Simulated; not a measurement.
# Gd3Rh3Cd3, r2SCAN: a self-consistent calculation at fixed positions

Program: an electronic-structure code (development build), plane waves with its own PAW datasets. The cell is a known structure type with other elements put in, then strained and with its atoms displaced. It was generated, and needn't be a real material.

## Input

Lengths are in Å, energies in eV and positions fractional. Keys for the starting density, mixing and convergence are left out.

```yaml
crystal:
  lattice:
    - [3.790504, 6.561629, 0.002818]
    - [-3.794312, 6.563827, 0.014034]
    - [-0.005796, 0.005028, 3.89998]
  atoms:
    - { symbol: Gd, position: [0.567869, 0.384062, 0.034294] }
    - { symbol: Gd, position: [0.425284, 0.000729, 0.012595] }
    - { symbol: Gd, position: [0.051108, 0.58263, 0.973408] }
    - { symbol: Rh, position: [0.982751, 0.98028, 0.964939] }
    - { symbol: Rh, position: [0.622737, 0.707498, 0.532747] }
    - { symbol: Rh, position: [0.334481, 0.315477, 0.521372] }
    - { symbol: Cd, position: [0.241984, 0.727656, 0.517036] }
    - { symbol: Cd, position: [0.741561, 0.010563, 0.536603] }
    - { symbol: Cd, position: [0.012881, 0.257594, 0.549009] }
kpoints:
  mp_grid: { grid: [3, 3, 5], shift: [0.0, 0.5, 0.5] }
magnetization:
  spin_polarized: false
scf:
  occupations: { method: fermi_dirac }
  lower_state_search: standard
hamiltonian:
  pseudopotentials: { kind: paw }
  xc: r2scan
basis:
  ecutwfc: 500
```

## Result

- Free energy: -72068.3751 eV per cell, -8007.5972 eV per atom (its zero depends on the PAW datasets)
- Energy extrapolated to zero smearing: -72068.1354 eV per cell
- Valence electrons: 165
- k-points at the start of the run: 23
- Spin: not polarised

Electrons near each atom are the smooth valence density's integral over a sphere (radii in Å: Gd 1.40, Rh 1.40, Cd 1.40). The spheres may overlap, only waves up to 11 Å⁻¹ are summed, and the values aren't ionic charges.

| Atom | Electrons |
|---|---|
| Gd 1 | 15.89 |
| Gd 2 | 15.95 |
| Gd 3 | 15.96 |
| Rh 4 | 16.41 |
| Rh 5 | 16.20 |
| Rh 6 | 16.51 |
| Cd 7 | 18.98 |
| Cd 8 | 19.07 |
| Cd 9 | 18.81 |

Long-wave Fourier components of the smooth valence density, as its integral over the cell times exp(-iG·r), in electrons:

| h k l | d, Å | Re | Im |
|---|---|---|---|
| 0 1 0 | 6.569 | 10.2 | -1.42 |
| 1 0 0 | 6.566 | 1.13 | -7.93 |
| 1 1 0 | 6.563 | 4.72 | 15.5 |
| 0 0 1 | 3.900 | -20.8 | 15.6 |
| 1 -1 0 | 3.792 | 1.32 | 17.3 |
| 1 2 0 | 3.791 | 2.78 | 8.34 |
| 2 1 0 | 3.789 | 12.0 | 1.61 |
| 0 1 1 | 3.359 | 0.28 | 3.04 |
| 1 1 1 | 3.356 | 3.90 | 5.46 |
| 1 0 -1 | 3.355 | 2.99 | -8.58 |
| 1 0 1 | 3.351 | 1.44 | 9.78 |
| 1 1 -1 | 3.349 | 4.10 | 8.18 |
| 0 1 -1 | 3.348 | 1.71 | -3.85 |
| 0 2 0 | 3.284 | -2.05 | 2.38 |

This state isn't known to be the ground state.
